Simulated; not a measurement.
# La2N2Te, PBE: a self-consistent calculation at fixed positions

Program: an electronic-structure code (development build), plane waves with its own PAW datasets. The cell is a known structure type with other elements put in, at an estimated volume. It was generated, and needn't be a real material.

## Input

Lengths are in Å, energies in eV and positions fractional. Keys for the starting density, mixing and convergence are left out.

```yaml
crystal:
  lattice:
    - [0.0, 4.135361, 0.0]
    - [4.135361, 0.0, 0.0]
    - [2.06768, 2.06768, -6.575555]
  atoms:
    - { symbol: La, position: [0.346, 0.346, 0.308] }
    - { symbol: La, position: [0.654, 0.654, 0.692] }
    - { symbol: "N", position: [0.75, 0.25, 0.5] }
    - { symbol: "N", position: [0.25, 0.75, 0.5] }
    - { symbol: Te, position: [0.0, 0.0, 0.0] }
kpoints:
  mp_grid: { grid: [5, 5, 3], shift: [0.0, 0.0, 0.5] }
magnetization:
  spin_polarized: false
scf:
  occupations: { method: fermi_dirac }
  lower_state_search: "off"
hamiltonian:
  pseudopotentials: { kind: paw }
  xc: pbe
basis:
  ecutwfc: 420
```

## Result

- Free energy: -20253.1139 eV per cell, -4050.6228 eV per atom (its zero depends on the PAW datasets)
- Energy extrapolated to zero smearing: -20253.0309 eV per cell
- Valence electrons: 48
- k-points at the start of the run: 24
- Spin: not polarised

Electrons near each atom are the smooth valence density's integral over a sphere (radii in Å: La 1.40, N 1.02, Te 1.40). The spheres may overlap, only waves up to 11 Å⁻¹ are summed, and the values aren't ionic charges.

| Atom | Electrons |
|---|---|
| La 1 | 8.33 |
| La 2 | 8.33 |
| N 3 | 4.70 |
| N 4 | 4.70 |
| Te 5 | 14.13 |

Long-wave Fourier components of the smooth valence density, as its integral over the cell times exp(-iG·r), in electrons:

| h k l | d, Å | Re | Im |
|---|---|---|---|
| 0 0 1 | 6.576 | -1.55 | 0.00 |
| 0 1 0 | 3.945 | 4.90 | 0.00 |
| 0 1 1 | 3.945 | 4.90 | 0.00 |
| 1 0 0 | 3.945 | 4.90 | 0.00 |
| 1 0 1 | 3.945 | 4.90 | 0.00 |
| 0 0 2 | 3.288 | 10.6 | 0.00 |
| 0 1 2 | 3.008 | 17.3 | 0.00 |
| 0 1 -1 | 3.008 | 17.3 | 0.00 |
| 1 0 2 | 3.008 | 17.3 | 0.00 |
| 1 0 -1 | 3.008 | 17.3 | 0.00 |
| 1 1 1 | 2.924 | 10.1 | 0.00 |
| 1 -1 0 | 2.924 | 10.1 | 0.00 |
| 1 -1 1 | 2.672 | 12.2 | 0.00 |
| 1 -1 -1 | 2.672 | 12.2 | 0.00 |

This state isn't known to be the ground state.
